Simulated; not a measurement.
# Au4In2Yb2, r2SCAN: a self-consistent calculation at fixed positions

Program: an electronic-structure code (development build), plane waves with its own PAW datasets. The cell is disordered. It was generated, and needn't be a real material.

## Input

Lengths are in Å, energies in eV and positions fractional. Keys for the starting density, mixing and convergence are left out.

```yaml
crystal:
  lattice:
    - [6.566403, -0.013367, 0.170963]
    - [-0.420226, 6.179573, -0.622212]
    - [-0.357793, -0.780497, 4.455916]
  atoms:
    - { symbol: Au, position: [0.648662, 0.170738, 0.115539] }
    - { symbol: Au, position: [0.704476, 0.907382, 0.475654] }
    - { symbol: Au, position: [0.363232, 0.075743, 0.661992] }
    - { symbol: Au, position: [0.298845, 0.777441, 0.127137] }
    - { symbol: In, position: [0.99707, 0.222487, 0.760714] }
    - { symbol: In, position: [0.915773, 0.857922, 0.97599] }
    - { symbol: Yb, position: [0.970405, 0.539325, 0.371457], spin: 1.0 }
    - { symbol: Yb, position: [0.45449, 0.519439, 0.555869], spin: -1.0 }
  symmetry: { detect: false, time_reversal: true }
kpoints:
  mp_grid: { grid: [3, 3, 4], shift: [0.0, 0.5, 0.5] }
magnetization:
  spin_polarized: true
scf:
  occupations: { method: gaussian, width: 0.1101 }
  lower_state_search: "off"
hamiltonian:
  pseudopotentials: { kind: paw }
  xc: r2scan
basis:
  ecutwfc: 500
```

## Result

- Free energy: -91491.0626 eV per cell, -11436.3828 eV per atom (its zero depends on the PAW datasets)
- Energy extrapolated to zero smearing: -91491.0462 eV per cell
- Valence electrons: 150
- k-points at the start of the run: 18
- Spin: collinear, with every site's spin moment under 0.01 μB

Electrons near each atom are the smooth valence density's integral over a sphere (radii in Å: Au 1.40, In 1.40, Yb 1.40). The spheres may overlap, only waves up to 11 Å⁻¹ are summed, and the values aren't ionic charges.

| Atom | Electrons |
|---|---|
| Au 1 | 18.03 |
| Au 2 | 18.16 |
| Au 3 | 18.03 |
| Au 4 | 17.96 |
| In 5 | 11.67 |
| In 6 | 11.74 |
| Yb 7 | 22.16 |
| Yb 8 | 22.04 |

Long-wave Fourier components of the smooth valence density, as the integral over the cell of the density times exp(-iG·r), in electrons:

| h k l | d, Å | Re | Im |
|---|---|---|---|
| 1 0 0 | 6.533 | -9.51 | 4.73 |
| 0 1 0 | 5.981 | 6.57 | 8.82 |
| 1 -1 0 | 4.622 | -18.4 | 5.48 |
| 0 0 1 | 4.365 | -22.5 | -6.42 |
| 1 1 0 | 4.227 | -2.60 | 15.0 |
| 0 1 -1 | 4.087 | 5.16 | -14.8 |
| 1 0 -1 | 3.762 | -0.48 | 6.08 |
| 1 0 1 | 3.510 | 23.3 | -9.05 |
| 1 1 -1 | 3.479 | 9.97 | 3.62 |
| 1 -1 1 | 3.451 | -20.2 | 24.8 |
| 2 0 0 | 3.267 | 16.1 | 23.9 |
| 0 1 1 | 3.147 | 38.4 | 7.87 |
| 0 2 0 | 2.990 | 15.4 | -11.7 |
| 2 -1 0 | 2.981 | -22.9 | 0.52 |

This state isn't known to be the ground state.
